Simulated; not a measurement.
# F6SnCu, r2SCAN: a self-consistent calculation at fixed positions

Program: an electronic-structure code (development build), plane waves with its own PAW datasets. The cell matches entry 8103869 of the Crystallography Open Database, at 0.970 times its volume per atom.

## Input

Lengths are in Å, energies in eV and positions fractional. Keys for the starting density, mixing and convergence are left out.

```yaml
crystal:
  lattice:
    - [5.44741103, 0.0, 0.0]
    - [-2.24139731, 4.52916145, 0.0]
    - [-0.2290625, -3.03824574, 4.22599516]
  atoms:
    - { symbol: F, position: [0.748, 0.118, 0.871] }
    - { symbol: F, position: [0.252, 0.882, 0.129] }
    - { symbol: F, position: [0.737, 0.876, 0.266] }
    - { symbol: F, position: [0.263, 0.124, 0.734] }
    - { symbol: Sn, position: [0.5, 0.0, 0.5] }
    - { symbol: Cu, position: [0.0, 0.0, 0.0], spin: 1.0 }
    - { symbol: F, position: [0.25, 0.497, 0.364] }
    - { symbol: F, position: [0.75, 0.503, 0.636] }
kpoints:
  mp_grid: { grid: [4, 5, 4], shift: [0.0, 0.0, 0.0] }
magnetization:
  spin_polarized: true
scf:
  occupations: { method: fermi_dirac }
hamiltonian:
  pseudopotentials: { kind: paw }
  xc: r2scan
basis:
  ecutwfc: 500
```

## Result

- Free energy: -17529.9196 eV per cell, -2191.2399 eV per atom (its zero depends on the PAW datasets)
- Energy extrapolated to zero smearing: -17529.9173 eV per cell
- Valence electrons: 75
- k-points at the start of the run: 42
- Spin: collinear
- Total spin moment of the cell: about 1.0 μB

Electrons near each atom are the smooth valence density's integral over a sphere (radii in Å: F 0.96, Sn 1.40, Cu 1.40). The spheres may overlap, only waves up to 11 Å⁻¹ are summed, and the values aren't ionic charges. The spin moments are the program's own, from other spheres that don't overlap.

| Atom | Electrons | Spin moment, μB |
|---|---|---|
| F 1 | 6.79 | 0.04 |
| F 2 | 6.79 | 0.04 |
| F 3 | 6.79 | 0.00 |
| F 4 | 6.79 | 0.00 |
| Sn 5 | 13.12 | 0.00 |
| Cu 6 | 18.81 | 0.81 |
| F 7 | 6.79 | 0.04 |
| F 8 | 6.79 | 0.04 |

Long-wave Fourier components of the smooth valence density, as its integral over the cell times exp(-iG·r), in electrons:

| h k l | d, Å | Re | Im |
|---|---|---|---|
| 1 0 0 | 4.583 | 4.88 | 0.00 |
| 0 1 -1 | 4.271 | 5.09 | 0.00 |
| 0 0 1 | 4.226 | 5.30 | 0.00 |
| 1 -1 0 | 4.168 | 5.92 | 0.00 |
| 1 0 -1 | 3.835 | 30.8 | 0.00 |
| 0 1 0 | 3.677 | 30.0 | 0.00 |
| 1 -1 1 | 3.675 | 29.9 | 0.00 |
| 1 1 -1 | 2.765 | 18.0 | 0.00 |
| 2 -1 0 | 2.708 | 15.4 | 0.00 |
| 1 0 1 | 2.680 | 15.9 | 0.00 |
| 0 1 -2 | 2.602 | 8.97 | 0.00 |
| 1 -1 -1 | 2.556 | 5.02 | 0.00 |
| 1 -2 1 | 2.526 | 5.65 | 0.00 |
| 2 0 -1 | 2.389 | 8.24 | 0.00 |

This state isn't known to be the ground state.
